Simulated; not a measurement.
# H8K4, a composed functional: a self-consistent calculation at fixed positions

Program: an electronic-structure code (development build), plane waves with its own PAW datasets. The cell is a known structure type with other elements put in, then strained and with its atoms displaced. It was generated, and needn't be a real material.

## Input

Lengths are in Å, energies in eV and positions fractional. Keys for the starting density, mixing and convergence are left out.

```yaml
crystal:
  lattice:
    - [6.535004, 0.02139, -0.102726]
    - [0.013126, 4.025455, -0.052988]
    - [-0.118848, -0.099898, 7.470479]
  atoms:
    - { symbol: H, position: [0.049522, 0.24584, 0.178666] }
    - { symbol: H, position: [0.456479, 0.746186, 0.671443] }
    - { symbol: H, position: [0.54765, 0.244188, 0.324935] }
    - { symbol: H, position: [0.954944, 0.757482, 0.827362] }
    - { symbol: K, position: [0.261665, 0.255952, 0.887648] }
    - { symbol: K, position: [0.244691, 0.757138, 0.389625] }
    - { symbol: K, position: [0.763507, 0.249767, 0.613901] }
    - { symbol: K, position: [0.740058, 0.75619, 0.109115] }
    - { symbol: H, position: [0.646691, 0.253729, 0.915127] }
    - { symbol: H, position: [0.855271, 0.749711, 0.414953] }
    - { symbol: H, position: [0.14314, 0.25677, 0.581242] }
    - { symbol: H, position: [0.349501, 0.753457, 0.085692] }
kpoints:
  mp_grid: { grid: [3, 5, 3], shift: [0.5, 0.5, 0.5] }
magnetization:
  spin_polarized: false
scf:
  occupations: { method: fermi_dirac }
  lower_state_search: "off"
hamiltonian:
  pseudopotentials: { kind: paw }
  xc: { exchange: { slater: 0.48, rpbe: 0.52 }, correlation: lda }
basis:
  ecutwfc: 420
```

## Result

- Free energy: -6244.0135 eV per cell, -520.3345 eV per atom (its zero depends on the PAW datasets)
- Energy extrapolated to zero smearing: -6243.8377 eV per cell
- Valence electrons: 44
- k-points at the start of the run: 23
- Spin: not polarised

Electrons near each atom are the smooth valence density's integral over a sphere (radii in Å: H 0.66, K 1.40). The spheres may overlap, only waves up to 11 Å⁻¹ are summed, and the values aren't ionic charges.

| Atom | Electrons |
|---|---|
| H 1 | 0.53 |
| H 2 | 0.54 |
| H 3 | 0.54 |
| H 4 | 0.54 |
| K 5 | 7.88 |
| K 6 | 7.88 |
| K 7 | 7.88 |
| K 8 | 7.88 |
| H 9 | 0.56 |
| H 10 | 0.56 |
| H 11 | 0.56 |
| H 12 | 0.56 |

Long-wave Fourier components of the smooth valence density, as its integral over the cell times exp(-iG·r), in electrons:

| h k l | d, Å | Re | Im |
|---|---|---|---|
| 0 0 1 | 7.466 | 0.05 | 0.21 |
| 1 0 0 | 6.532 | -0.09 | -0.03 |
| 1 0 -1 | 4.995 | -1.56 | 0.04 |
| 1 0 1 | 4.841 | -1.85 | 0.36 |
| 0 1 0 | 4.024 | 0.34 | 0.00 |
| 0 0 2 | 3.733 | 3.76 | 0.04 |
| 0 1 -1 | 3.582 | -13.9 | 0.54 |
| 0 1 1 | 3.504 | 13.4 | -0.49 |
| 1 1 0 | 3.435 | 0.06 | -0.02 |
| 1 -1 0 | 3.417 | 0.01 | 0.41 |
| 1 0 -2 | 3.286 | -18.6 | 0.24 |
| 2 0 0 | 3.266 | -19.9 | 0.58 |
| 1 0 2 | 3.198 | 18.2 | -0.31 |
| 1 1 -1 | 3.168 | -14.2 | 0.68 |

This state isn't known to be the ground state.
